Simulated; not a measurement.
# SeNO2H, PBE0: a self-consistent calculation at fixed positions

Program: an electronic-structure code (development build), plane waves with its own PAW datasets. The system is an isolated atom, molecule or cluster in a periodic box.

## Input

Lengths are in Å, energies in eV and positions fractional. Keys for the starting density, mixing and convergence are left out.

```yaml
crystal:
  lattice:
    - [10.568396, 0.0, 0.0]
    - [0.0, 9.450864, 0.0]
    - [0.0, 0.0, 9.369329]
  atoms:
    - { symbol: Se, position: [0.649122005, 0.607631886, 0.395782644] }
    - { symbol: "N", position: [0.511082151, 0.582994145, 0.488129497] }
    - { symbol: O, position: [0.501712279, 0.486479402, 0.604217356] }
    - { symbol: O, position: [0.433760336, 0.392368114, 0.571959229] }
    - { symbol: H, position: [0.350877995, 0.39955576, 0.593332129] }
kpoints:
  mp_grid: { grid: [1, 1, 1], shift: [0, 0, 0] }
magnetization:
  spin_polarized: false
scf:
  occupations: { method: fermi_dirac, width: 0.0196 }
hamiltonian:
  pseudopotentials: { kind: paw }
  xc: pbe0
basis:
  ecutwfc: 420
```

## Result

- Free energy: -6995.3808 eV per cell, -1399.0762 eV per atom (its zero depends on the PAW datasets)
- Valence electrons: 34
- k-points at the start of the run: 1
- Spin: not polarised

Electrons near each atom are the smooth valence density's integral over a sphere (radii in Å: Se 1.40, N 1.02, O 0.95, H 0.66). The spheres may overlap, only waves up to 11 Å⁻¹ are summed, and the values aren't ionic charges.

| Atom | Electrons |
|---|---|
| Se 1 | 15.28 |
| N 2 | 5.06 |
| O 3 | 6.38 |
| O 4 | 6.50 |
| H 5 | 1.24 |

Long-wave Fourier components of the smooth valence density, as its integral over the cell times exp(-iG·r), in electrons:

| h k l | d, Å | Re | Im |
|---|---|---|---|
| 1 0 0 | 10.568 | -25.8 | 9.72 |
| 0 1 0 | 9.451 | -27.0 | 7.29 |
| 0 0 1 | 9.369 | -27.4 | -3.10 |
| 1 1 0 | 7.045 | 11.6 | -11.0 |
| 1 -1 0 | 7.045 | 30.1 | -3.54 |
| 1 0 1 | 7.011 | 29.5 | -7.46 |
| 1 0 -1 | 7.011 | 12.7 | -6.86 |
| 0 1 1 | 6.654 | 29.7 | -4.01 |
| 0 1 -1 | 6.654 | 14.0 | -7.05 |
| 1 1 1 | 5.631 | -21.3 | 12.8 |
| 1 1 -1 | 5.631 | 1.63 | 3.77 |
| 1 -1 1 | 5.631 | -25.3 | -0.04 |
| 1 -1 -1 | 5.631 | -23.2 | 5.08 |
| 2 0 0 | 5.284 | 9.14 | -9.08 |

This state isn't known to be the ground state.
